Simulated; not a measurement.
# O4Se3Ti4, PBE: a self-consistent calculation at fixed positions

Program: an electronic-structure code (development build), plane waves with its own PAW datasets. The cell is a known structure type with other elements put in, then strained and with its atoms displaced. It was generated, and needn't be a real material.

## Input

Lengths are in Å, energies in eV and positions fractional. Keys for the starting density, mixing and convergence are left out.

```yaml
crystal:
  lattice:
    - [-7.783324, 0.02011, -0.008526]
    - [0.00953, -3.695587, 0.007398]
    - [0.001718, 1.835924, 5.951176]
  atoms:
    - { symbol: O, position: [0.00896, 0.996808, 0.996284] }
    - { symbol: O, position: [0.496677, 0.028451, 0.026821] }
    - { symbol: O, position: [0.761071, 0.706329, 0.365129] }
    - { symbol: O, position: [0.236961, 0.67094, 0.39071] }
    - { symbol: Se, position: [0.638861, 0.346271, 0.716885] }
    - { symbol: Se, position: [0.36523, 0.356922, 0.710616] }
    - { symbol: Se, position: [0.988059, 0.316815, 0.62992] }
    - { symbol: Ti, position: [0.767045, 0.093935, 0.155215] }
    - { symbol: Ti, position: [0.234888, 0.062749, 0.173624] }
    - { symbol: Ti, position: [0.999913, 0.610063, 0.179731] }
    - { symbol: Ti, position: [0.482422, 0.607374, 0.235369] }
kpoints:
  mp_grid: { grid: [3, 5, 3], shift: [0.5, 0.0, 0.5] }
magnetization:
  spin_polarized: false
scf:
  occupations: { method: fermi_dirac }
  lower_state_search: "off"
hamiltonian:
  pseudopotentials: { kind: paw }
  xc: pbe
basis:
  ecutwfc: 420
```

## Result

- Free energy: -28677.0324 eV per cell, -2607.0029 eV per atom (its zero depends on the PAW datasets)
- Energy extrapolated to zero smearing: -28676.8715 eV per cell
- Valence electrons: 120
- k-points at the start of the run: 23
- Spin: not polarised

Electrons near each atom are the smooth valence density's integral over a sphere (radii in Å: O 0.95, Se 1.40, Ti 1.40). The spheres may overlap, only waves up to 11 Å⁻¹ are summed, and the values aren't ionic charges.

| Atom | Electrons |
|---|---|
| O 1 | 5.64 |
| O 2 | 5.57 |
| O 3 | 5.55 |
| O 4 | 5.56 |
| Se 5 | 15.13 |
| Se 6 | 15.10 |
| Se 7 | 14.74 |
| Ti 8 | 10.96 |
| Ti 9 | 11.11 |
| Ti 10 | 11.20 |
| Ti 11 | 10.90 |

Long-wave Fourier components of the smooth valence density, as its integral over the cell times exp(-iG·r), in electrons:

| h k l | d, Å | Re | Im |
|---|---|---|---|
| 1 0 0 | 7.783 | -1.38 | -0.29 |
| 0 0 1 | 5.955 | 2.57 | -7.26 |
| 1 0 -1 | 4.734 | 0.39 | 8.34 |
| 1 0 1 | 4.724 | -3.75 | -7.05 |
| 2 0 0 | 3.892 | 8.84 | 3.63 |
| 0 1 0 | 3.534 | -11.3 | -19.1 |
| 0 1 -1 | 3.526 | -13.0 | 19.1 |
| 2 0 -1 | 3.261 | 4.54 | -10.6 |
| 2 0 1 | 3.254 | 5.79 | 7.79 |
| 1 -1 0 | 3.224 | 2.70 | -2.06 |
| 1 -1 1 | 3.217 | 4.10 | -2.85 |
| 1 1 0 | 3.211 | 8.12 | 3.06 |
| 1 1 -1 | 3.206 | 5.03 | 0.21 |
| 0 0 2 | 2.977 | -30.0 | -32.8 |

This state isn't known to be the ground state.
